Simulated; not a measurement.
# Th2, a composed functional with spin-orbit coupling: a self-consistent calculation at fixed positions

Program: an electronic-structure code (development build), plane waves with its own PAW datasets. The cell is a known structure type with other elements put in, at an estimated volume. It was generated, and needn't be a real material.

## Input

Lengths are in Å, energies in eV and positions fractional. Keys for the starting density, mixing and convergence are left out.

```yaml
crystal:
  lattice:
    - [3.628109, 0.0, 0.0]
    - [-1.814054, 3.142036, 0.0]
    - [0.0, 0.0, 11.69234]
  atoms:
    - { symbol: Th, position: [0.33333, 0.66667, 0.25] }
    - { symbol: Th, position: [0.66666, 0.33333, 0.75] }
kpoints:
  mp_grid: { grid: [4, 4, 1], shift: [0, 0, 0] }
magnetization:
  noncollinear: true
  spin_orbit: true
scf:
  occupations: { method: fermi_dirac }
hamiltonian:
  pseudopotentials: { kind: paw_fr }
  xc:
    exchange: pbe
    correlation: pbe
    exx: { coeff: 0.431, omega: 0.292 }
basis:
  ecutwfc: 420
```

## Result

The hybrid ran on the mesh above. Its free energy and density were then corrected to a 6×6×2 mesh, by adding the change that a PBE run showed between the two meshes.

- Free energy: -26476.7719 eV per cell, -13238.3860 eV per atom (its zero depends on the PAW datasets)
- Valence electrons: 24
- k-points at the start of the run: 4
- Spin: spinor wavefunctions, with every site's spin moment under 0.01 μB

Electrons near each atom are the smooth valence density's integral over a sphere (radii in Å: Th 1.40). The spheres may overlap, only waves up to 11 Å⁻¹ are summed, and the values aren't ionic charges.

| Atom | Electrons |
|---|---|
| Th 1 | 8.37 |
| Th 2 | 8.37 |

Long-wave Fourier components of the smooth valence density, as its integral over the cell times exp(-iG·r), in electrons:

| h k l | d, Å | Re | Im |
|---|---|---|---|
| 0 0 2 | 5.846 | -17.1 | 0.00 |
| 0 1 0 | 3.142 | -3.76 | 0.00 |
| 1 0 0 | 3.142 | -3.76 | 0.00 |
| 1 -1 0 | 3.142 | -3.76 | 0.00 |
| 0 1 1 | 3.034 | 6.20 | 0.00 |
| 0 1 -1 | 3.034 | -6.20 | 0.00 |
| 1 0 1 | 3.034 | -6.20 | 0.00 |
| 1 0 -1 | 3.034 | 6.20 | 0.00 |
| 1 -1 1 | 3.034 | 6.20 | 0.00 |
| 1 -1 -1 | 3.034 | -6.20 | 0.00 |
| 0 0 4 | 2.923 | 7.72 | 0.00 |
| 0 1 2 | 2.768 | 3.08 | 0.00 |
| 0 1 -2 | 2.768 | 3.08 | 0.00 |
| 1 0 2 | 2.768 | 3.08 | 0.00 |

This state isn't known to be the ground state.
